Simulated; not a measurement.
# Na2Yb2Se4Sr2H2Br2, r2SCAN: a self-consistent calculation at fixed positions

Program: an electronic-structure code (development build), plane waves with its own PAW datasets. The cell is a stack of two films. It was generated, and needn't be a real material.

## Input

Lengths are in Å, energies in eV and positions fractional. Keys for the starting density, mixing and convergence are left out.

```yaml
crystal:
  lattice:
    - [7.384833, -0.000164, 0.000539]
    - [-0.569362, -4.123748, -3.7e-05]
    - [0.000861, -1.2e-05, 11.802152]
  atoms:
    - { symbol: Na, position: [0.606173, 0.290566, 0.24864] }
    - { symbol: Na, position: [0.505687, 0.711123, 0.510469] }
    - { symbol: Yb, position: [0.115753, 0.513569, 0.107807] }
    - { symbol: Yb, position: [0.060763, 0.999819, 0.396917] }
    - { symbol: Se, position: [0.371024, 0.164438, 0.046257] }
    - { symbol: Se, position: [0.300837, 0.626735, 0.302432] }
    - { symbol: Se, position: [0.90651, 0.895333, 0.183488] }
    - { symbol: Se, position: [0.781362, 0.359855, 0.454589] }
    - { symbol: Sr, position: [0.054217, 0.865051, 0.853427] }
    - { symbol: Sr, position: [0.739373, 0.381488, 0.671397] }
    - { symbol: H, position: [0.911544, 0.320669, 0.873204] }
    - { symbol: H, position: [0.904864, 0.805877, 0.675629] }
    - { symbol: Br, position: [0.576609, 0.862514, 0.854578] }
    - { symbol: Br, position: [0.219683, 0.392668, 0.681249] }
kpoints:
  mp_grid: { grid: [3, 5, 2], shift: [0.5, 0.0, 0.5] }
magnetization:
  spin_polarized: false
scf:
  occupations: { method: fermi_dirac }
  lower_state_search: standard
hamiltonian:
  pseudopotentials: { kind: paw }
  xc: r2scan
basis:
  ecutwfc: 500
```

## Result

- Free energy: -65246.2958 eV per cell, -4660.4497 eV per atom (its zero depends on the PAW datasets)
- Energy extrapolated to zero smearing: -65246.1285 eV per cell
- Valence electrons: 166
- k-points at the start of the run: 15
- Spin: not polarised

Electrons near each atom are the smooth valence density's integral over a sphere (radii in Å: Na 1.40, Yb 1.40, Se 1.40, Sr 1.40, H 0.66, Br 1.40). The spheres may overlap, only waves up to 11 Å⁻¹ are summed, and the values aren't ionic charges.

| Atom | Electrons |
|---|---|
| Na 1 | 8.26 |
| Na 2 | 8.26 |
| Yb 3 | 22.15 |
| Yb 4 | 21.94 |
| Se 5 | 14.96 |
| Se 6 | 15.17 |
| Se 7 | 15.20 |
| Se 8 | 15.26 |
| Sr 9 | 8.02 |
| Sr 10 | 8.19 |
| H 11 | 0.65 |
| H 12 | 0.69 |
| Br 13 | 6.06 |
| Br 14 | 6.10 |

Long-wave Fourier components of the smooth valence density, as its integral over the cell times exp(-iG·r), in electrons:

| h k l | d, Å | Re | Im |
|---|---|---|---|
| 0 0 1 | 11.802 | -4.94 | -46.0 |
| 1 0 0 | 7.316 | 27.2 | -15.8 |
| 1 0 1 | 6.218 | -16.3 | -39.4 |
| 1 0 -1 | 6.218 | 16.1 | -5.26 |
| 0 0 2 | 5.901 | 1.06 | -1.05 |
| 1 0 2 | 4.593 | -7.57 | -0.39 |
| 1 0 -2 | 4.593 | -1.62 | -3.40 |
| 0 1 0 | 4.124 | -5.32 | -1.28 |
| 0 0 3 | 3.934 | -9.65 | -31.3 |
| 0 1 1 | 3.893 | 3.49 | 0.22 |
| 0 1 -1 | 3.893 | -2.53 | -0.16 |
| 1 -1 0 | 3.823 | 0.04 | -5.60 |
| 2 0 0 | 3.658 | 4.75 | -9.71 |
| 1 -1 1 | 3.637 | -3.20 | -4.36 |

This state isn't known to be the ground state.
